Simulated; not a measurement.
# K4Li4S4O16, r2SCAN: a self-consistent calculation at fixed positions

Program: an electronic-structure code (development build), plane waves with its own PAW datasets. The cell is disordered. It was generated, and needn't be a real material. It carries a charge of +2 e.

## Input

Lengths are in Å, energies in eV and positions fractional. Keys for the starting density, mixing and convergence are left out.

```yaml
crystal:
  lattice:
    - [6.932258, -1.539623, 1.458041]
    - [0.723785, 7.885174, 1.626546]
    - [-0.778888, -1.339371, 7.161828]
  atoms:
    - { symbol: K, position: [0.854706, 0.737365, 0.752829] }
    - { symbol: K, position: [0.409305, 0.964702, 0.68711] }
    - { symbol: K, position: [0.798211, 0.118794, 0.341491] }
    - { symbol: K, position: [0.39097, 0.519967, 0.763575] }
    - { symbol: Li, position: [0.764443, 0.0861, 0.920452] }
    - { symbol: Li, position: [0.518575, 0.365675, 0.14417] }
    - { symbol: Li, position: [0.094832, 0.510491, 0.473251] }
    - { symbol: Li, position: [0.352063, 0.057894, 0.11234] }
    - { symbol: S, position: [0.985958, 0.697937, 0.129872] }
    - { symbol: S, position: [0.596911, 0.772565, 0.355531] }
    - { symbol: S, position: [0.168388, 0.307523, 0.2001] }
    - { symbol: S, position: [0.177183, 0.214814, 0.51041] }
    - { symbol: O, position: [0.52134, 0.231868, 0.879537] }
    - { symbol: O, position: [0.041908, 0.874328, 0.329903] }
    - { symbol: O, position: [0.550306, 0.864352, 0.002323] }
    - { symbol: O, position: [0.763821, 0.389246, 0.772027] }
    - { symbol: O, position: [0.050938, 0.958779, 0.091586] }
    - { symbol: O, position: [0.221576, 0.561252, 0.120633] }
    - { symbol: O, position: [0.06859, 0.32524, 0.79664] }
    - { symbol: O, position: [0.169895, 0.784493, 0.496999] }
    - { symbol: O, position: [0.747646, 0.442488, 0.4923] }
    - { symbol: O, position: [0.769958, 0.855772, 0.106145] }
    - { symbol: O, position: [0.951628, 0.295624, 0.030309] }
    - { symbol: O, position: [0.043949, 0.053349, 0.740185] }
    - { symbol: O, position: [0.456519, 0.325683, 0.453412] }
    - { symbol: O, position: [0.71444, 0.58409, 0.190535] }
    - { symbol: O, position: [0.605749, 0.271346, 0.630825] }
    - { symbol: O, position: [0.905034, 0.223119, 0.664579] }
kpoints:
  mp_grid: { grid: [3, 3, 3], shift: [0.0, 0.5, 0.0] }
magnetization:
  spin_polarized: false
scf:
  occupations: { method: fermi_dirac }
  lower_state_search: "off"
hamiltonian:
  pseudopotentials: { kind: paw }
  xc: r2scan
total_charge: 2
basis:
  ecutwfc: 500
```

## Result

- Free energy: -19669.7343 eV per cell, -702.4905 eV per atom (its zero depends on the PAW datasets)
- Energy extrapolated to zero smearing: -19669.4549 eV per cell
- Valence electrons: 166
- k-points at the start of the run: 14
- Spin: not polarised

Electrons near each atom are the smooth valence density's integral over a sphere (radii in Å: K 1.40, Li 1.40, S 1.32, O 0.95). The spheres may overlap, only waves up to 11 Å⁻¹ are summed, and the values aren't ionic charges.

| Atom | Electrons |
|---|---|
| K 1 | 7.83 |
| K 2 | 7.84 |
| K 3 | 7.88 |
| K 4 | 7.83 |
| Li 5 | 2.68 |
| Li 6 | 2.56 |
| Li 7 | 2.48 |
| Li 8 | 2.48 |
| S 9 | 4.87 |
| S 10 | 4.84 |
| S 11 | 5.02 |
| S 12 | 5.02 |
| O 13 | 5.40 |
| O 14 | 5.26 |
| O 15 | 5.34 |
| O 16 | 5.24 |
| O 17 | 5.34 |
| O 18 | 5.36 |
| O 19 | 5.26 |
| O 20 | 5.33 |
| O 21 | 5.24 |
| O 22 | 5.35 |
| O 23 | 5.31 |
| O 24 | 5.33 |
| O 25 | 5.35 |
| O 26 | 5.34 |
| O 27 | 5.24 |
| O 28 | 5.30 |

Long-wave Fourier components of the smooth valence density, as the integral over the cell of the density times exp(-iG·r), in electrons:

| h k l | d, Å | Re | Im |
|---|---|---|---|
| 0 1 0 | 8.055 | 1.34 | -14.0 |
| 0 0 1 | 7.260 | 0.34 | 6.90 |
| 1 0 0 | 7.159 | 12.4 | 12.3 |
| 1 -1 0 | 5.587 | 6.98 | -2.83 |
| 1 0 1 | 5.481 | 3.08 | -4.04 |
| 0 1 1 | 5.447 | 21.5 | 6.32 |
| 0 1 -1 | 5.340 | -15.4 | 10.4 |
| 1 1 0 | 5.144 | 8.69 | 1.36 |
| 1 0 -1 | 4.785 | 3.12 | 10.6 |
| 1 -1 1 | 4.637 | 7.33 | 4.24 |
| 1 1 1 | 4.433 | -4.17 | 6.12 |
| 1 -1 -1 | 4.244 | 1.99 | 23.4 |
| 0 2 0 | 4.028 | -13.5 | 18.3 |
| 1 1 -1 | 3.995 | -23.4 | -0.46 |

This state isn't known to be the ground state.
